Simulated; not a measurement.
# Tl10In6, r2SCAN: a self-consistent calculation at fixed positions

Program: an electronic-structure code (development build), plane waves with its own PAW datasets. The cell is a known structure type with other elements put in, then strained and with its atoms displaced. It was generated, and needn't be a real material.

## Input

Lengths are in Å, energies in eV and positions fractional. Keys for the starting density, mixing and convergence are left out.

```yaml
crystal:
  lattice:
    - [12.072124, -0.02213, -0.36054]
    - [-0.011246, 6.445948, 0.083812]
    - [-0.138687, 0.063443, 4.845993]
  atoms:
    - { symbol: Tl, position: [0.229501, 0.088625, 0.967977] }
    - { symbol: Tl, position: [0.748552, 0.892205, 0.092961] }
    - { symbol: Tl, position: [0.734833, 0.384227, 0.999454] }
    - { symbol: Tl, position: [0.275014, 0.628887, 0.015729] }
    - { symbol: In, position: [0.154795, 0.326159, 0.485309] }
    - { symbol: In, position: [0.855578, 0.683114, 0.517899] }
    - { symbol: In, position: [0.647799, 0.12741, 0.508745] }
    - { symbol: In, position: [0.366901, 0.796803, 0.483694] }
    - { symbol: Tl, position: [0.994495, 0.456753, 0.990246] }
    - { symbol: Tl, position: [0.47731, 0.991455, 0.004771] }
    - { symbol: Tl, position: [0.392046, 0.300702, 0.472589] }
    - { symbol: Tl, position: [0.596728, 0.72213, 0.457411] }
    - { symbol: Tl, position: [0.905257, 0.137597, 0.519845] }
    - { symbol: Tl, position: [0.102793, 0.84492, 0.431014] }
    - { symbol: In, position: [0.982431, 0.967014, 0.997359] }
    - { symbol: In, position: [0.512371, 0.530674, 0.971712] }
kpoints:
  mp_grid: { grid: [2, 3, 4], shift: [0.0, 0.5, 0.5] }
magnetization:
  spin_polarized: false
scf:
  occupations: { method: fermi_dirac }
  lower_state_search: "off"
hamiltonian:
  pseudopotentials: { kind: paw }
  xc: r2scan
basis:
  ecutwfc: 500
```

## Result

- Free energy: -148250.8698 eV per cell, -9265.6794 eV per atom (its zero depends on the PAW datasets)
- Energy extrapolated to zero smearing: -148250.7823 eV per cell
- Valence electrons: 208
- k-points at the start of the run: 12
- Spin: not polarised

Electrons near each atom are the smooth valence density's integral over a sphere (radii in Å: Tl 1.40, In 1.40). The spheres may overlap, only waves up to 11 Å⁻¹ are summed, and the values aren't ionic charges.

| Atom | Electrons |
|---|---|
| Tl 1 | 11.42 |
| Tl 2 | 11.52 |
| Tl 3 | 11.37 |
| Tl 4 | 11.44 |
| In 5 | 11.48 |
| In 6 | 11.51 |
| In 7 | 11.53 |
| In 8 | 11.59 |
| Tl 9 | 11.34 |
| Tl 10 | 11.43 |
| Tl 11 | 11.38 |
| Tl 12 | 11.56 |
| Tl 13 | 11.48 |
| Tl 14 | 11.46 |
| In 15 | 11.67 |
| In 16 | 11.56 |

Long-wave Fourier components of the smooth valence density, as its integral over the cell times exp(-iG·r), in electrons:

| h k l | d, Å | Re | Im |
|---|---|---|---|
| 1 0 0 | 12.057 | -2.35 | 0.25 |
| 0 1 0 | 6.444 | 11.8 | 7.93 |
| 2 0 0 | 6.028 | 2.77 | 3.75 |
| 1 -1 0 | 5.689 | 7.95 | 9.43 |
| 1 1 0 | 5.678 | 3.73 | -3.79 |
| 0 0 1 | 4.838 | -1.01 | -9.63 |
| 1 0 -1 | 4.584 | -0.54 | -1.42 |
| 2 -1 0 | 4.408 | 6.53 | -4.60 |
| 1 0 1 | 4.402 | 0.47 | 1.31 |
| 2 1 0 | 4.397 | -4.98 | 1.83 |
| 3 0 0 | 4.019 | 3.69 | 1.67 |
| 0 1 1 | 3.918 | 2.54 | -4.54 |
| 2 0 -1 | 3.886 | 6.11 | -3.39 |
| 0 1 -1 | 3.822 | -14.6 | 4.09 |

This state isn't known to be the ground state.
